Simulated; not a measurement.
# LuSi2Ir2, PBE: a self-consistent calculation at fixed positions

Program: an electronic-structure code (development build), plane waves with its own PAW datasets. The cell is a known structure type with other elements put in, then strained and with its atoms displaced. It was generated, and needn't be a real material.

## Input

Lengths are in Å, energies in eV and positions fractional. Keys for the starting density, mixing and convergence are left out.

```yaml
crystal:
  lattice:
    - [-0.021094, 4.20009, 0.024548]
    - [4.220131, -0.021094, 0.015596]
    - [2.081762, 2.06155, -4.775553]
  atoms:
    - { symbol: Lu, position: [0.998439, 0.99792, 0.003171] }
    - { symbol: Si, position: [0.3824, 0.375356, 0.240963] }
    - { symbol: Si, position: [0.618887, 0.626008, 0.753365] }
    - { symbol: Ir, position: [0.747763, 0.249063, 0.495551] }
    - { symbol: Ir, position: [0.248934, 0.759389, 0.494514] }
kpoints:
  mp_grid: { grid: [5, 5, 4], shift: [0.5, 0.0, 0.5] }
magnetization:
  spin_polarized: false
scf:
  occupations: { method: fermi_dirac }
  lower_state_search: "off"
hamiltonian:
  pseudopotentials: { kind: paw }
  xc: pbe
basis:
  ecutwfc: 420
```

## Result

- Free energy: -39879.5576 eV per cell, -7975.9115 eV per atom (its zero depends on the PAW datasets)
- Energy extrapolated to zero smearing: -39879.5236 eV per cell
- Valence electrons: 67
- k-points at the start of the run: 50
- Spin: not polarised

Electrons near each atom are the smooth valence density's integral over a sphere (radii in Å: Lu 1.40, Si 1.40, Ir 1.40). The spheres may overlap, only waves up to 11 Å⁻¹ are summed, and the values aren't ionic charges.

| Atom | Electrons |
|---|---|
| Lu 1 | 22.78 |
| Si 2 | 3.97 |
| Si 3 | 3.93 |
| Ir 4 | 16.16 |
| Ir 5 | 16.16 |

Long-wave Fourier components of the smooth valence density, as its integral over the cell times exp(-iG·r), in electrons:

| h k l | d, Å | Re | Im |
|---|---|---|---|
| 0 0 1 | 4.795 | -6.01 | -1.27 |
| 0 1 0 | 3.873 | 17.6 | 0.25 |
| 1 0 0 | 3.864 | 16.6 | 0.20 |
| 0 1 1 | 3.852 | 16.0 | -0.17 |
| 1 0 1 | 3.831 | 16.8 | -0.23 |
| 1 -1 0 | 2.992 | -0.65 | -0.80 |
| 1 1 1 | 2.962 | -0.63 | -0.23 |
| 1 0 -1 | 2.558 | 16.3 | 0.44 |
| 0 1 -1 | 2.557 | 15.6 | 0.53 |
| 1 -1 -1 | 2.542 | 31.9 | 0.35 |
| 0 1 2 | 2.539 | 16.5 | -0.37 |
| 1 1 0 | 2.535 | 31.8 | 0.09 |
| 1 -1 1 | 2.535 | 31.7 | 0.77 |
| 1 0 2 | 2.530 | 16.1 | -0.44 |

This state isn't known to be the ground state.
